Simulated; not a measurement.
# Br3S4, CAM-B3LYP: a self-consistent calculation at fixed positions

Program: an electronic-structure code (development build), plane waves with its own PAW datasets. The cell is a crystal's, with a point defect. It was generated, and needn't be a real material.

## Input

Lengths are in Å, energies in eV and positions fractional. Keys for the starting density, mixing and convergence are left out.

```yaml
crystal:
  lattice:
    - [-13.466259, -0.179517, 0.081909]
    - [-0.061089, -3.362819, 2.550584]
    - [0.029242, 3.360523, 2.547612]
  atoms:
    - { symbol: Br, position: [0.150213, 0.051325, 0.876159] }
    - { symbol: Br, position: [0.657032, 0.454919, 0.538816] }
    - { symbol: Br, position: [0.338591, 0.583036, 0.486861] }
    - { symbol: S, position: [0.944575, 0.198082, 0.450485] }
    - { symbol: S, position: [0.045314, 0.398297, 0.20746] }
    - { symbol: S, position: [0.541701, 0.683287, 0.880295] }
    - { symbol: S, position: [0.44551, 0.933399, 0.686595] }
kpoints:
  mp_grid: { grid: [1, 3, 3], shift: [0, 0, 0] }
magnetization:
  spin_polarized: false
scf:
  occupations: { method: gaussian, width: 0.0195 }
hamiltonian:
  pseudopotentials: { kind: paw }
  xc: cam_b3lyp
total_charge: 1
basis:
  ecutwfc: 420
```

## Result

The hybrid ran on the mesh above. Its free energy and density were then corrected to a 2×5×5 mesh, by adding the change that a BLYP run showed between the two meshes.

- Free energy: -12016.6186 eV per cell, -1716.6598 eV per atom (its zero depends on the PAW datasets)
- Valence electrons: 44
- k-points at the start of the run: 5
- Spin: not polarised

Electrons near each atom are the smooth valence density's integral over a sphere (radii in Å: Br 1.40, S 1.32). The spheres may overlap, only waves up to 11 Å⁻¹ are summed, and the values aren't ionic charges.

| Atom | Electrons |
|---|---|
| Br 1 | 5.98 |
| Br 2 | 6.05 |
| Br 3 | 6.17 |
| S 4 | 5.04 |
| S 5 | 5.19 |
| S 6 | 5.49 |
| S 7 | 5.59 |

Long-wave Fourier components of the smooth valence density, as its integral over the cell times exp(-iG·r), in electrons:

| h k l | d, Å | Re | Im |
|---|---|---|---|
| 1 0 0 | 13.462 | -3.44 | -5.56 |
| 2 0 0 | 6.731 | 9.45 | -4.41 |
| 3 0 0 | 4.487 | 4.57 | -1.17 |
| 0 1 0 | 4.063 | -3.60 | -1.02 |
| 0 0 1 | 4.061 | -6.49 | 4.88 |
| 1 1 0 | 3.918 | 4.69 | -14.3 |
| 1 0 -1 | 3.894 | 1.37 | 5.71 |
| 1 0 1 | 3.881 | 3.49 | -10.7 |
| 1 -1 0 | 3.862 | 1.14 | 6.90 |
| 2 1 0 | 3.519 | -0.54 | 0.89 |
| 2 0 -1 | 3.487 | -0.22 | -6.23 |
| 2 0 1 | 3.467 | 3.05 | -6.71 |
| 2 -1 0 | 3.439 | 3.53 | 1.75 |
| 4 0 0 | 3.365 | -3.22 | 2.38 |

This state isn't known to be the ground state.
